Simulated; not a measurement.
# Ge4Ag2Ni4, a composed functional: a self-consistent calculation at fixed positions

Program: an electronic-structure code (development build), plane waves with its own PAW datasets. The cell is a known structure type with other elements put in, at an estimated volume. It was generated, and needn't be a real material.

## Input

Lengths are in Å, energies in eV and positions fractional. Keys for the starting density, mixing and convergence are left out.

```yaml
crystal:
  lattice:
    - [5.011318, 0.0, 0.0]
    - [0.0, 3.996572, 0.0]
    - [0.0, 0.0, 6.822359]
  atoms:
    - { symbol: Ge, position: [0.25, 0.5, 0.803] }
    - { symbol: Ge, position: [0.75, 0.5, 0.197] }
    - { symbol: Ag, position: [0.0, 0.0, 0.0] }
    - { symbol: Ag, position: [0.5, 0.0, 0.0] }
    - { symbol: Ni, position: [0.25, 0.5, 0.154] }
    - { symbol: Ni, position: [0.75, 0.5, 0.846] }
    - { symbol: Ni, position: [0.0, 0.5, 0.5] }
    - { symbol: Ni, position: [0.5, 0.5, 0.5] }
    - { symbol: Ge, position: [0.25, 0.0, 0.374] }
    - { symbol: Ge, position: [0.75, 0.0, 0.626] }
kpoints:
  mp_grid: { grid: [2, 3, 2], shift: [0, 0, 0] }
magnetization:
  spin_polarized: false
scf:
  occupations: { method: cold, width: 0.0632 }
hamiltonian:
  pseudopotentials: { kind: paw }
  xc:
    exchange: pbe
    correlation: pbe
    exx: { coeff: 0.207, omega: 0.308 }
basis:
  ecutwfc: 420
```

## Result

The hybrid ran on the mesh above. Its free energy and density were then corrected to a 4×5×3 mesh, by adding the change that a PBE run showed between the two meshes.

- Free energy: -55721.5874 eV per cell, -5572.1587 eV per atom (its zero depends on the PAW datasets)
- Valence electrons: 166
- k-points at the start of the run: 8
- Spin: not polarised

Electrons near each atom are the smooth valence density's integral over a sphere (radii in Å: Ge 1.40, Ag 1.40, Ni 1.38). The spheres may overlap, only waves up to 11 Å⁻¹ are summed, and the values aren't ionic charges.

| Atom | Electrons |
|---|---|
| Ge 1 | 13.14 |
| Ge 2 | 13.14 |
| Ag 3 | 18.61 |
| Ag 4 | 18.61 |
| Ni 5 | 18.09 |
| Ni 6 | 18.09 |
| Ni 7 | 18.09 |
| Ni 8 | 18.09 |
| Ge 9 | 13.00 |
| Ge 10 | 13.00 |

Long-wave Fourier components of the smooth valence density, as its integral over the cell times exp(-iG·r), in electrons:

| h k l | d, Å | Re | Im |
|---|---|---|---|
| 0 0 1 | 6.822 | 10.5 | 0.00 |
| 1 0 1 | 4.039 | -20.0 | 0.00 |
| 1 0 -1 | 4.039 | 20.0 | 0.00 |
| 0 1 0 | 3.997 | -31.4 | 0.00 |
| 0 1 1 | 3.448 | 18.9 | 0.00 |
| 0 1 -1 | 3.448 | 18.9 | 0.00 |
| 0 0 2 | 3.411 | 29.7 | 0.00 |
| 1 1 1 | 2.841 | -8.95 | 0.00 |
| 1 1 -1 | 2.841 | 8.95 | 0.00 |
| 1 -1 1 | 2.841 | -8.95 | 0.00 |
| 1 -1 -1 | 2.841 | 8.95 | 0.00 |
| 1 0 2 | 2.820 | 5.18 | 0.00 |
| 1 0 -2 | 2.820 | -5.18 | 0.00 |
| 0 1 2 | 2.595 | 19.8 | 0.00 |

This state isn't known to be the ground state.
